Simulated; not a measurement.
# NbF6Cs2Tl, a composed functional: a self-consistent calculation at fixed positions

Program: an electronic-structure code (development build), plane waves with its own PAW datasets. The cell is a known structure type with other elements put in, at an estimated volume. It was generated, and needn't be a real material.

## Input

Lengths are in Å, energies in eV and positions fractional. Keys for the starting density, mixing and convergence are left out.

```yaml
crystal:
  lattice:
    - [0.0, 4.642766, 4.642766]
    - [4.642766, 0.0, 4.642766]
    - [4.642766, 4.642766, 0.0]
  atoms:
    - { symbol: Nb, position: [0.0, 0.0, 0.0] }
    - { symbol: F, position: [0.79, 0.21, 0.21] }
    - { symbol: F, position: [0.21, 0.79, 0.21] }
    - { symbol: F, position: [0.21, 0.79, 0.79] }
    - { symbol: F, position: [0.79, 0.21, 0.79] }
    - { symbol: F, position: [0.21, 0.21, 0.79] }
    - { symbol: F, position: [0.79, 0.79, 0.21] }
    - { symbol: Cs, position: [0.25, 0.25, 0.25] }
    - { symbol: Cs, position: [0.75, 0.75, 0.75] }
    - { symbol: Tl, position: [0.5, 0.5, 0.5] }
kpoints:
  mp_grid: { grid: [2, 2, 2], shift: [0, 0, 0] }
magnetization:
  spin_polarized: false
scf:
  occupations: { method: cold, width: 0.0412 }
hamiltonian:
  pseudopotentials: { kind: paw }
  xc: { preset: r2scan0, exx: 0.154 }
basis:
  ecutwfc: 500
```

## Result

The hybrid ran on the mesh above. Its free energy and density were then corrected to a 4×4×4 mesh, by adding the change that an r2SCAN run showed between the two meshes.

- Free energy: -32257.3577 eV per cell, -3225.7358 eV per atom (its zero depends on the PAW datasets)
- Valence electrons: 86
- k-points at the start of the run: 3
- Spin: not polarised

Electrons near each atom are the smooth valence density's integral over a sphere (radii in Å: Nb 1.40, F 0.96, Cs 1.40, Tl 1.40). The spheres may overlap, only waves up to 11 Å⁻¹ are summed, and the values aren't ionic charges.

| Atom | Electrons |
|---|---|
| Nb 1 | 12.22 |
| F 2 | 6.79 |
| F 3 | 6.79 |
| F 4 | 6.79 |
| F 5 | 6.79 |
| F 6 | 6.79 |
| F 7 | 6.79 |
| Cs 8 | 6.69 |
| Cs 9 | 6.69 |
| Tl 10 | 11.19 |

Long-wave Fourier components of the smooth valence density, as its integral over the cell times exp(-iG·r), in electrons:

| h k l | d, Å | Re | Im |
|---|---|---|---|
| 0 0 1 | 5.361 | 9.53 | 0.00 |
| 0 1 0 | 5.361 | 9.53 | 0.00 |
| 1 0 0 | 5.361 | 9.53 | 0.00 |
| 1 1 1 | 5.361 | 9.53 | 0.00 |
| 0 1 1 | 4.643 | 22.7 | 0.00 |
| 1 0 1 | 4.643 | 22.7 | 0.00 |
| 1 1 0 | 4.643 | 22.7 | 0.00 |
| 0 1 -1 | 3.283 | 13.3 | 0.00 |
| 1 0 -1 | 3.283 | 13.3 | 0.00 |
| 1 1 2 | 3.283 | 13.3 | 0.00 |
| 1 2 1 | 3.283 | 13.3 | 0.00 |
| 1 -1 0 | 3.283 | 13.3 | 0.00 |
| 2 1 1 | 3.283 | 13.3 | 0.00 |
| 0 1 2 | 2.800 | -2.22 | 0.00 |

This state isn't known to be the ground state.
